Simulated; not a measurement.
# Pb2Cu2F8, a composed functional: a self-consistent calculation at fixed positions

Program: an electronic-structure code (development build), plane waves with its own PAW datasets. The cell is a known structure type with other elements put in, then strained and with its atoms displaced. It was generated, and needn't be a real material.

## Input

Lengths are in Å, energies in eV and positions fractional. Keys for the starting density, mixing and convergence are left out.

```yaml
crystal:
  lattice:
    - [0.110985, 5.621167, -0.105745]
    - [5.424827, 0.110985, -0.024772]
    - [2.791896, 2.968487, -5.384935]
  atoms:
    - { symbol: Pb, position: [0.271406, 0.224661, 0.513501] }
    - { symbol: Pb, position: [0.758771, 0.758544, 0.480392] }
    - { symbol: Cu, position: [0.47379, 0.978406, 0.005562] }
    - { symbol: Cu, position: [0.029004, 0.509621, 0.949244] }
    - { symbol: F, position: [0.820575, 0.346001, 0.72658] }
    - { symbol: F, position: [0.303309, 0.450703, 0.763197] }
    - { symbol: F, position: [0.470318, 0.949767, 0.725007] }
    - { symbol: F, position: [0.992339, 0.849371, 0.716119] }
    - { symbol: F, position: [0.697915, 0.540746, 0.23954] }
    - { symbol: F, position: [0.188221, 0.714542, 0.241535] }
    - { symbol: F, position: [0.047423, 0.200424, 0.196492] }
    - { symbol: F, position: [0.546022, 0.075363, 0.234618] }
kpoints:
  mp_grid: { grid: [4, 4, 4], shift: [0.0, 0.0, 0.5] }
magnetization:
  spin_polarized: false
scf:
  occupations: { method: fermi_dirac, width: 0.0265 }
  lower_state_search: "off"
hamiltonian:
  pseudopotentials: { kind: paw }
  xc: { exchange: rpw86, correlation: lda }
basis:
  ecutwfc: 420
```

## Result

- Free energy: -44141.3549 eV per cell, -3678.4462 eV per atom (its zero depends on the PAW datasets)
- Energy extrapolated to zero smearing: -44141.3433 eV per cell
- Valence electrons: 122
- k-points at the start of the run: 32
- Spin: not polarised

Electrons near each atom are the smooth valence density's integral over a sphere (radii in Å: Pb 1.40, Cu 1.40, F 0.96). The spheres may overlap, only waves up to 11 Å⁻¹ are summed, and the values aren't ionic charges.

| Atom | Electrons |
|---|---|
| Pb 1 | 11.99 |
| Pb 2 | 11.88 |
| Cu 3 | 18.86 |
| Cu 4 | 19.91 |
| F 5 | 6.71 |
| F 6 | 6.90 |
| F 7 | 6.76 |
| F 8 | 6.77 |
| F 9 | 6.71 |
| F 10 | 6.80 |
| F 11 | 6.74 |
| F 12 | 6.73 |

Long-wave Fourier components of the smooth valence density, as its integral over the cell times exp(-iG·r), in electrons:

| h k l | d, Å | Re | Im |
|---|---|---|---|
| 0 0 1 | 5.317 | 12.3 | 4.32 |
| 1 0 1 | 5.044 | 4.78 | -1.06 |
| 1 0 0 | 4.889 | 0.17 | -6.71 |
| 0 1 1 | 4.846 | -1.17 | -5.19 |
| 0 1 0 | 4.814 | 2.20 | 2.11 |
| 1 1 1 | 3.980 | -20.1 | -6.95 |
| 1 -1 0 | 3.825 | -23.3 | -3.40 |
| 1 1 2 | 3.237 | -50.6 | -9.02 |
| 1 1 0 | 3.138 | -41.8 | -1.55 |
| 1 -1 1 | 3.135 | -44.7 | 2.11 |
| 1 -1 -1 | 3.075 | -38.9 | 9.43 |
| 1 0 2 | 3.050 | -3.24 | 2.02 |
| 0 1 2 | 2.978 | -0.20 | -10.9 |
| 0 1 -1 | 2.956 | -2.44 | 5.38 |

This state isn't known to be the ground state.
